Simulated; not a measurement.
# Ni4Na6O4, PBE +U: a self-consistent calculation at fixed positions

Program: an electronic-structure code (development build), plane waves with its own PAW datasets. The cell is a known structure type with other elements put in, at an estimated volume. It was generated, and needn't be a real material.

## Input

Lengths are in Å, energies in eV and positions fractional. Keys for the starting density, mixing and convergence are left out.

```yaml
crystal:
  lattice:
    - [5.66885562, 0.0, 0.0]
    - [-0.03617541, 6.24361082, 0.0]
    - [-2.57012334, -2.42937308, 6.6622596]
  atoms:
    - { symbol: Ni, position: [0.58, 0.68111, 0.67621], spin: 2.0 }
    - { symbol: Ni, position: [0.42, 0.31889, 0.32379], spin: -2.0 }
    - { symbol: Ni, position: [0.92495, 0.807, 0.31351], spin: 2.0 }
    - { symbol: Ni, position: [0.07505, 0.193, 0.68649], spin: -2.0 }
    - { symbol: Na, position: [0.8866, 0.7472, 0.992] }
    - { symbol: Na, position: [0.1134, 0.2528, 0.008] }
    - { symbol: Na, position: [0.4284, 0.028, 0.7853] }
    - { symbol: Na, position: [0.5716, 0.972, 0.2147] }
    - { symbol: Na, position: [0.3357, 0.5294, 0.8037] }
    - { symbol: Na, position: [0.6643, 0.4706, 0.1963] }
    - { symbol: O, position: [0.7617, 0.3583, 0.605] }
    - { symbol: O, position: [0.2383, 0.6417, 0.395] }
    - { symbol: O, position: [0.8454, 0.8597, 0.5928] }
    - { symbol: O, position: [0.1546, 0.1403, 0.4072] }
kpoints:
  mp_grid: { grid: [4, 3, 3], shift: [0.5, 0.0, 0.0] }
magnetization:
  spin_polarized: true
scf:
  occupations: { method: fermi_dirac }
hamiltonian:
  pseudopotentials: { kind: paw }
  xc: pbe
  hubbard:
    projectors: all-electron-ortho-atomic
    sites:
      - { species: Ni, l: d, u_eff: 5.14 }
      - { species: O, l: p, u_eff: 2.12 }
basis:
  ecutwfc: 420
```

## Result

- Free energy: -34522.7580 eV per cell, -2465.9113 eV per atom (its zero depends on the PAW datasets)
- Energy extrapolated to zero smearing: -34522.7062 eV per cell
- Valence electrons: 150
- k-points at the start of the run: 18
- Spin: collinear
- Total spin moment of the cell: about 0.0 μB

Electrons near each atom are the smooth valence density's integral over a sphere (radii in Å: Ni 1.38, Na 1.40, O 0.95). The spheres may overlap, only waves up to 11 Å⁻¹ are summed, and the values aren't ionic charges. The spin moments are the program's own, from other spheres that don't overlap.

| Atom | Electrons | Spin moment, μB |
|---|---|---|
| Ni 1 | 17.27 | 0.96 |
| Ni 2 | 17.27 | -0.96 |
| Ni 3 | 17.41 | 0.93 |
| Ni 4 | 17.41 | -0.93 |
| Na 5 | 8.55 | 0.00 |
| Na 6 | 8.55 | 0.00 |
| Na 7 | 8.48 | -0.01 |
| Na 8 | 8.48 | 0.01 |
| Na 9 | 8.51 | 0.00 |
| Na 10 | 8.51 | 0.00 |
| O 11 | 5.47 | 0.01 |
| O 12 | 5.47 | -0.01 |
| O 13 | 5.45 | -0.01 |
| O 14 | 5.45 | 0.01 |

Long-wave Fourier components of the smooth valence density, as its integral over the cell times exp(-iG·r), in electrons:

| h k l | d, Å | Re | Im |
|---|---|---|---|
| 0 0 1 | 6.662 | -21.7 | 0.00 |
| 0 1 0 | 5.866 | -2.46 | 0.00 |
| 0 1 -1 | 5.418 | -2.12 | 0.00 |
| 1 0 0 | 5.285 | -2.73 | 0.00 |
| 1 0 -1 | 5.144 | -4.88 | 0.00 |
| 1 -1 0 | 4.205 | 52.1 | 0.00 |
| 1 1 -1 | 4.165 | -58.4 | 0.00 |
| 0 1 1 | 3.804 | 0.65 | 0.00 |
| 1 1 0 | 3.696 | -15.3 | 0.00 |
| 1 -1 -1 | 3.626 | 22.7 | 0.00 |
| 1 0 1 | 3.561 | 7.28 | 0.00 |
| 1 -1 1 | 3.490 | -46.2 | 0.00 |
| 0 1 -2 | 3.448 | -0.09 | 0.00 |
| 1 0 -2 | 3.433 | -0.98 | 0.00 |

This state isn't known to be the ground state.
